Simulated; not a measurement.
# Sr2Cu3Se2O2, PBE: a self-consistent calculation at fixed positions

Program: an electronic-structure code (development build), plane waves with its own PAW datasets. The cell is a known structure type with other elements put in, then strained and with its atoms displaced. It was generated, and needn't be a real material.

## Input

Lengths are in Å, energies in eV and positions fractional. Keys for the starting density, mixing and convergence are left out.

```yaml
crystal:
  lattice:
    - [0.001884, 4.068765, 0.115341]
    - [4.166078, 0.001884, -0.034425]
    - [2.163972, 1.767312, -9.354559]
  atoms:
    - { symbol: Sr, position: [0.624593, 0.682411, 0.800304] }
    - { symbol: Sr, position: [0.357452, 0.422053, 0.17727] }
    - { symbol: Cu, position: [0.013703, 0.977035, 7.8e-05] }
    - { symbol: Se, position: [0.108736, 0.185917, 0.663447] }
    - { symbol: Se, position: [0.827382, 0.814507, 0.341451] }
    - { symbol: Cu, position: [0.318524, 0.719251, 0.510066] }
    - { symbol: Cu, position: [0.760124, 0.220237, 0.510215] }
    - { symbol: O, position: [0.012508, 0.540624, 0.99829] }
    - { symbol: O, position: [0.499222, 0.941545, 0.017194] }
kpoints:
  mp_grid: { grid: [5, 5, 2], shift: [0.0, 0.5, 0.5] }
magnetization:
  spin_polarized: false
scf:
  occupations: { method: fermi_dirac }
  lower_state_search: "off"
hamiltonian:
  pseudopotentials: { kind: paw }
  xc: pbe
basis:
  ecutwfc: 420
```

## Result

- Free energy: -39042.2051 eV per cell, -4338.0228 eV per atom (its zero depends on the PAW datasets)
- Energy extrapolated to zero smearing: -39042.1755 eV per cell
- Valence electrons: 121
- k-points at the start of the run: 25
- Spin: not polarised

Electrons near each atom are the smooth valence density's integral over a sphere (radii in Å: Sr 1.40, Cu 1.40, Se 1.40, O 0.95). The spheres may overlap, only waves up to 11 Å⁻¹ are summed, and the values aren't ionic charges.

| Atom | Electrons |
|---|---|
| Sr 1 | 8.09 |
| Sr 2 | 8.14 |
| Cu 3 | 18.86 |
| Se 4 | 15.27 |
| Se 5 | 15.13 |
| Cu 6 | 18.48 |
| Cu 7 | 18.65 |
| O 8 | 5.63 |
| O 9 | 5.60 |

Long-wave Fourier components of the smooth valence density, as its integral over the cell times exp(-iG·r), in electrons:

| h k l | d, Å | Re | Im |
|---|---|---|---|
| 0 0 1 | 9.383 | -16.1 | 2.47 |
| 0 0 2 | 4.691 | 39.4 | -6.41 |
| 0 1 1 | 4.081 | 19.4 | 7.70 |
| 0 1 0 | 4.052 | 17.7 | 8.25 |
| 1 0 0 | 4.019 | 17.9 | 2.40 |
| 1 0 1 | 3.926 | 18.1 | -2.94 |
| 1 0 -1 | 3.500 | 2.57 | -8.58 |
| 0 1 2 | 3.494 | -8.94 | 4.89 |
| 0 1 -1 | 3.441 | -4.42 | 3.63 |
| 1 0 2 | 3.323 | -12.7 | -2.40 |
| 0 0 3 | 3.128 | 8.16 | 1.43 |
| 1 1 1 | 2.911 | 6.46 | 6.82 |
| 1 -1 0 | 2.906 | 8.22 | 17.0 |
| 1 0 -2 | 2.839 | 26.0 | -0.74 |

This state isn't known to be the ground state.
